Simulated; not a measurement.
# Si4Ce4Ir4, PBE: a self-consistent calculation at fixed positions

Program: an electronic-structure code (development build), plane waves with its own PAW datasets. The cell is a slab in vacuum. It was generated, and needn't be a real material.

## Input

Lengths are in Å, energies in eV and positions fractional. Keys for the starting density, mixing and convergence are left out.

```yaml
crystal:
  lattice:
    - [6.573943, 0.0, 0.0]
    - [0.468055, -6.327747, 0.0]
    - [0.0, 0.0, 13.992134]
  atoms:
    - { symbol: Si, position: [0.904007, 0.923892, 0.204021] }
    - { symbol: Si, position: [0.603549, 0.423049, 0.264115] }
    - { symbol: Si, position: [0.430044, 0.064178, 0.038223] }
    - { symbol: Si, position: [0.143809, 0.560484, 0.392766] }
    - { symbol: Ce, position: [0.619908, 0.586153, 0.054045] }
    - { symbol: Ce, position: [0.907681, 0.117963, 0.413916] }
    - { symbol: Ce, position: [0.170521, 0.348093, 0.178318] }
    - { symbol: Ce, position: [0.381752, 0.875932, 0.282262] }
    - { symbol: Ir, position: [0.341125, 0.327568, 0.40268] }
    - { symbol: Ir, position: [0.117806, 0.846988, 0.083619] }
    - { symbol: Ir, position: [0.824837, 0.637378, 0.305004] }
    - { symbol: Ir, position: [0.657437, 0.160047, 0.166742] }
kpoints:
  mp_grid: { grid: [3, 3, 1], shift: [0.5, 0.5, 0.0] }
magnetization:
  spin_polarized: false
scf:
  occupations: { method: fermi_dirac }
  lower_state_search: "off"
hamiltonian:
  pseudopotentials: { kind: paw }
  xc: pbe
basis:
  ecutwfc: 420
```

## Result

- Free energy: -76585.3205 eV per cell, -6382.1100 eV per atom (its zero depends on the PAW datasets)
- Energy extrapolated to zero smearing: -76584.6773 eV per cell
- Valence electrons: 132
- k-points at the start of the run: 5
- Spin: not polarised

Electrons near each atom are the smooth valence density's integral over a sphere (radii in Å: Si 1.40, Ce 1.40, Ir 1.40). The spheres may overlap, only waves up to 11 Å⁻¹ are summed, and the values aren't ionic charges.

| Atom | Electrons |
|---|---|
| Si 1 | 4.13 |
| Si 2 | 4.22 |
| Si 3 | 3.18 |
| Si 4 | 4.60 |
| Ce 5 | 9.23 |
| Ce 6 | 9.22 |
| Ce 7 | 9.23 |
| Ce 8 | 9.27 |
| Ir 9 | 16.20 |
| Ir 10 | 15.85 |
| Ir 11 | 16.17 |
| Ir 12 | 16.32 |

Long-wave Fourier components of the smooth valence density, as the integral over the cell of the density times exp(-iG·r), in electrons:

| h k l | d, Å | Re | Im |
|---|---|---|---|
| 0 0 1 | 13.992 | 8.55 | -89.6 |
| 0 0 2 | 6.996 | -12.0 | -3.29 |
| 1 0 0 | 6.556 | -0.81 | -0.39 |
| 0 1 0 | 6.328 | 0.00 | -4.81 |
| 1 0 1 | 5.937 | 1.41 | 3.82 |
| 1 0 -1 | 5.937 | -6.89 | 3.25 |
| 0 1 1 | 5.766 | 6.47 | 15.2 |
| 0 1 -1 | 5.766 | 13.0 | 13.8 |
| 1 0 2 | 4.784 | 4.70 | -12.2 |
| 1 0 -2 | 4.784 | -1.54 | -12.7 |
| 1 1 0 | 4.731 | 0.91 | 12.5 |
| 0 1 2 | 4.693 | 5.99 | -15.9 |
| 0 1 -2 | 4.693 | -2.29 | 12.7 |
| 0 0 3 | 4.664 | 4.54 | -26.0 |

This state isn't known to be the ground state. Spin polarisation was switched off, and a magnetic state may lie much lower.
